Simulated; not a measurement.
# Tm2Pt4, PBE: a self-consistent calculation at fixed positions

Program: an electronic-structure code (development build), plane waves with its own PAW datasets. The cell is disordered. It was generated, and needn't be a real material.

## Input

Lengths are in Å, energies in eV and positions fractional. Keys for the starting density, mixing and convergence are left out.

```yaml
crystal:
  lattice:
    - [4.149418, 0.289927, -0.488433]
    - [-0.53866, 4.920153, 0.267788]
    - [-0.045016, 0.570153, 5.941747]
  atoms:
    - { symbol: Tm, position: [0.766706, 0.458039, 0.954252] }
    - { symbol: Tm, position: [0.749808, 0.765827, 0.358835] }
    - { symbol: Pt, position: [0.217845, 0.457832, 0.640081] }
    - { symbol: Pt, position: [0.686912, 0.218453, 0.557861] }
    - { symbol: Pt, position: [0.12877, 0.954068, 0.80984] }
    - { symbol: Pt, position: [0.249418, 0.125219, 0.199275] }
kpoints:
  mp_grid: { grid: [4, 4, 3], shift: [0.5, 0.5, 0.5] }
magnetization:
  spin_polarized: false
scf:
  occupations: { method: fermi_dirac }
  lower_state_search: "off"
hamiltonian:
  pseudopotentials: { kind: paw }
  xc: pbe
basis:
  ecutwfc: 420
```

## Result

- Free energy: -75917.0864 eV per cell, -12652.8477 eV per atom (its zero depends on the PAW datasets)
- Energy extrapolated to zero smearing: -75916.6645 eV per cell
- Valence electrons: 118
- k-points at the start of the run: 24
- Spin: not polarised

Electrons near each atom are the smooth valence density's integral over a sphere (radii in Å: Tm 1.40, Pt 1.40). The spheres may overlap, only waves up to 11 Å⁻¹ are summed, and the values aren't ionic charges.

| Atom | Electrons |
|---|---|
| Tm 1 | 21.04 |
| Tm 2 | 21.06 |
| Pt 3 | 17.27 |
| Pt 4 | 17.31 |
| Pt 5 | 17.05 |
| Pt 6 | 16.99 |

Long-wave Fourier components of the smooth valence density, as its integral over the cell times exp(-iG·r), in electrons:

| h k l | d, Å | Re | Im |
|---|---|---|---|
| 0 0 1 | 5.865 | -7.28 | 7.33 |
| 0 1 0 | 4.899 | -3.55 | -10.3 |
| 1 0 0 | 4.158 | 8.90 | 12.2 |
| 0 1 1 | 4.061 | 5.71 | -15.6 |
| 1 0 -1 | 3.586 | -2.44 | -13.5 |
| 0 1 -1 | 3.517 | -14.0 | 8.50 |
| 1 0 1 | 3.226 | 17.1 | 3.83 |
| 1 -1 0 | 3.215 | 13.2 | -22.8 |
| 1 1 0 | 3.127 | -7.37 | -11.5 |
| 1 -1 -1 | 3.064 | -0.97 | -6.29 |
| 0 0 2 | 2.933 | -0.44 | 7.30 |
| 1 1 1 | 2.769 | 2.06 | -3.57 |
| 1 1 -1 | 2.749 | 13.4 | -56.1 |
| 0 1 2 | 2.695 | -48.6 | -5.45 |

This state isn't known to be the ground state.
